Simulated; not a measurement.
# Pb2Ti2O6, PBE +U: a self-consistent calculation at fixed positions

Program: an electronic-structure code (development build), plane waves with its own PAW datasets. The cell matches entry 2107534 of the Crystallography Open Database, at 0.978 times its volume per atom.

## Input

Lengths are in Å, energies in eV and positions fractional. Keys for the starting density, mixing and convergence are left out.

```yaml
crystal:
  lattice:
    - [3.94365927, 0.0, 0.0]
    - [0.0, 3.94365927, 0.0]
    - [0.0, 0.0, 7.88731855]
  atoms:
    - { symbol: Pb, position: [0.0, 0.0, 0.0] }
    - { symbol: Pb, position: [0.0, 0.0, 0.5] }
    - { symbol: Ti, position: [0.5, 0.5, 0.25] }
    - { symbol: Ti, position: [0.5, 0.5, 0.75] }
    - { symbol: O, position: [0.0, 0.5, 0.25] }
    - { symbol: O, position: [0.0, 0.5, 0.75] }
    - { symbol: O, position: [0.5, 0.0, 0.25] }
    - { symbol: O, position: [0.5, 0.0, 0.75] }
    - { symbol: O, position: [0.5, 0.5, 0.0] }
    - { symbol: O, position: [0.5, 0.5, 0.5] }
kpoints:
  mp_grid: { grid: [5, 5, 3], shift: [0.0, 0.0, 0.0] }
magnetization:
  spin_polarized: true
scf:
  occupations: { method: gaussian, width: 0.0808 }
hamiltonian:
  pseudopotentials: { kind: paw }
  xc: pbe
  hubbard:
    projectors: all-electron-ortho-atomic
    sites: [{ species: Ti, l: d, u_eff: 1.02 }]
basis:
  ecutwfc: 420
```

## Result

- Free energy: -32222.8809 eV per cell, -3222.2881 eV per atom (its zero depends on the PAW datasets)
- Energy extrapolated to zero smearing: -32222.8809 eV per cell
- Valence electrons: 88
- k-points at the start of the run: 12
- Spin: collinear, with every site's spin moment under 0.01 μB

Electrons near each atom are the smooth valence density's integral over a sphere (radii in Å: Pb 1.40, Ti 1.40, O 0.95). The spheres may overlap, only waves up to 11 Å⁻¹ are summed, and the values aren't ionic charges.

| Atom | Electrons |
|---|---|
| Pb 1 | 11.78 |
| Pb 2 | 11.78 |
| Ti 3 | 11.86 |
| Ti 4 | 11.86 |
| O 5 | 5.70 |
| O 6 | 5.70 |
| O 7 | 5.70 |
| O 8 | 5.70 |
| O 9 | 5.70 |
| O 10 | 5.70 |

Long-wave Fourier components of the smooth valence density, as its integral over the cell times exp(-iG·r), in electrons:

| h k l | d, Å | Re | Im |
|---|---|---|---|
| 0 0 2 | 3.944 | -8.69 | 0.00 |
| 0 1 0 | 3.944 | -8.69 | 0.00 |
| 1 0 0 | 3.944 | -8.69 | 0.00 |
| 0 1 2 | 2.789 | 18.6 | 0.00 |
| 0 1 -2 | 2.789 | 18.6 | 0.00 |
| 1 0 2 | 2.789 | 18.6 | 0.00 |
| 1 0 -2 | 2.789 | 18.6 | 0.00 |
| 1 1 0 | 2.789 | 18.6 | 0.00 |
| 1 -1 0 | 2.789 | 18.6 | 0.00 |
| 1 1 2 | 2.277 | 20.9 | 0.00 |
| 1 1 -2 | 2.277 | 20.9 | 0.00 |
| 1 -1 2 | 2.277 | 20.9 | 0.00 |
| 1 -1 -2 | 2.277 | 20.9 | 0.00 |
| 0 0 4 | 1.972 | 35.6 | 0.00 |

This state isn't known to be the ground state.
